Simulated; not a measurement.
# Yb2S4Tl2O4TiClBi2, PBE: a self-consistent calculation at fixed positions

Program: an electronic-structure code (development build), plane waves with its own PAW datasets. The cell is a stack of two films. It was generated, and needn't be a real material.

## Input

Lengths are in Å, energies in eV and positions fractional. Keys for the starting density, mixing and convergence are left out.

```yaml
crystal:
  lattice:
    - [8.511695, -0.008819, 0.009169]
    - [0.003897, -3.776939, -0.000265]
    - [0.010585, 0.000693, 9.884793]
  atoms:
    - { symbol: Yb, position: [0.855391, 0.061245, 0.142598] }
    - { symbol: Yb, position: [0.662016, 0.563532, 0.427898] }
    - { symbol: S, position: [0.068867, 0.529655, 0.130459] }
    - { symbol: S, position: [0.873855, 0.029912, 0.412694] }
    - { symbol: S, position: [0.646893, 0.539723, 0.17196] }
    - { symbol: S, position: [0.447666, 0.039308, 0.449409] }
    - { symbol: Tl, position: [0.370071, 0.027867, 0.143234] }
    - { symbol: Tl, position: [0.157664, 0.542824, 0.430479] }
    - { symbol: O, position: [0.905283, 0.552412, 0.85627] }
    - { symbol: O, position: [0.90992, 0.050043, 0.660818] }
    - { symbol: O, position: [0.211701, 0.596138, 0.870132] }
    - { symbol: O, position: [0.209426, 0.044944, 0.686845] }
    - { symbol: Ti, position: [0.073781, 0.522976, 0.686022] }
    - { symbol: Cl, position: [0.552339, 0.569669, 0.680263] }
    - { symbol: Bi, position: [0.780877, 0.053114, 0.869587] }
    - { symbol: Bi, position: [0.346092, 0.042044, 0.861348] }
kpoints:
  mp_grid: { grid: [2, 5, 2], shift: [0.5, 0.0, 0.5] }
magnetization:
  spin_polarized: false
scf:
  occupations: { method: methfessel_paxton, width: 0.0189 }
  lower_state_search: "off"
hamiltonian:
  pseudopotentials: { kind: paw }
  xc: pbe
basis:
  ecutwfc: 420
```

## Result

- Free energy: -84733.8015 eV per cell, -5295.8626 eV per atom (its zero depends on the PAW datasets)
- Energy extrapolated to zero smearing: -84733.8012 eV per cell
- Valence electrons: 171
- k-points at the start of the run: 10
- Spin: not polarised

Electrons near each atom are the smooth valence density's integral over a sphere (radii in Å: Yb 1.40, S 1.32, Tl 1.40, O 0.95, Ti 1.40, Cl 1.28, Bi 1.40). The spheres may overlap, only waves up to 11 Å⁻¹ are summed, and the values aren't ionic charges.

| Atom | Electrons |
|---|---|
| Yb 1 | 22.30 |
| Yb 2 | 22.22 |
| S 3 | 5.28 |
| S 4 | 5.39 |
| S 5 | 5.46 |
| S 6 | 5.28 |
| Tl 7 | 11.24 |
| Tl 8 | 11.22 |
| O 9 | 5.63 |
| O 10 | 5.49 |
| O 11 | 5.64 |
| O 12 | 5.63 |
| Ti 13 | 10.69 |
| Cl 14 | 6.21 |
| Bi 15 | 12.82 |
| Bi 16 | 12.93 |

Long-wave Fourier components of the smooth valence density, as its integral over the cell times exp(-iG·r), in electrons:

| h k l | d, Å | Re | Im |
|---|---|---|---|
| 0 0 1 | 9.885 | 0.06 | 0.04 |
| 1 0 0 | 8.512 | 12.0 | 17.1 |
| 1 0 1 | 6.457 | 28.3 | 4.47 |
| 1 0 -1 | 6.443 | -11.7 | -8.76 |
| 0 0 2 | 4.942 | -5.51 | 5.76 |
| 1 0 2 | 4.278 | -12.3 | -10.2 |
| 1 0 -2 | 4.270 | -8.63 | 22.7 |
| 2 0 0 | 4.256 | -22.0 | 9.88 |
| 2 0 1 | 3.912 | -4.35 | 44.0 |
| 2 0 -1 | 3.906 | -10.7 | 40.0 |
| 0 1 0 | 3.777 | 7.01 | -0.04 |
| 0 1 -1 | 3.528 | 34.9 | -9.49 |
| 0 1 1 | 3.528 | 32.5 | -13.9 |
| 1 1 0 | 3.455 | 2.99 | -2.07 |

This state isn't known to be the ground state.
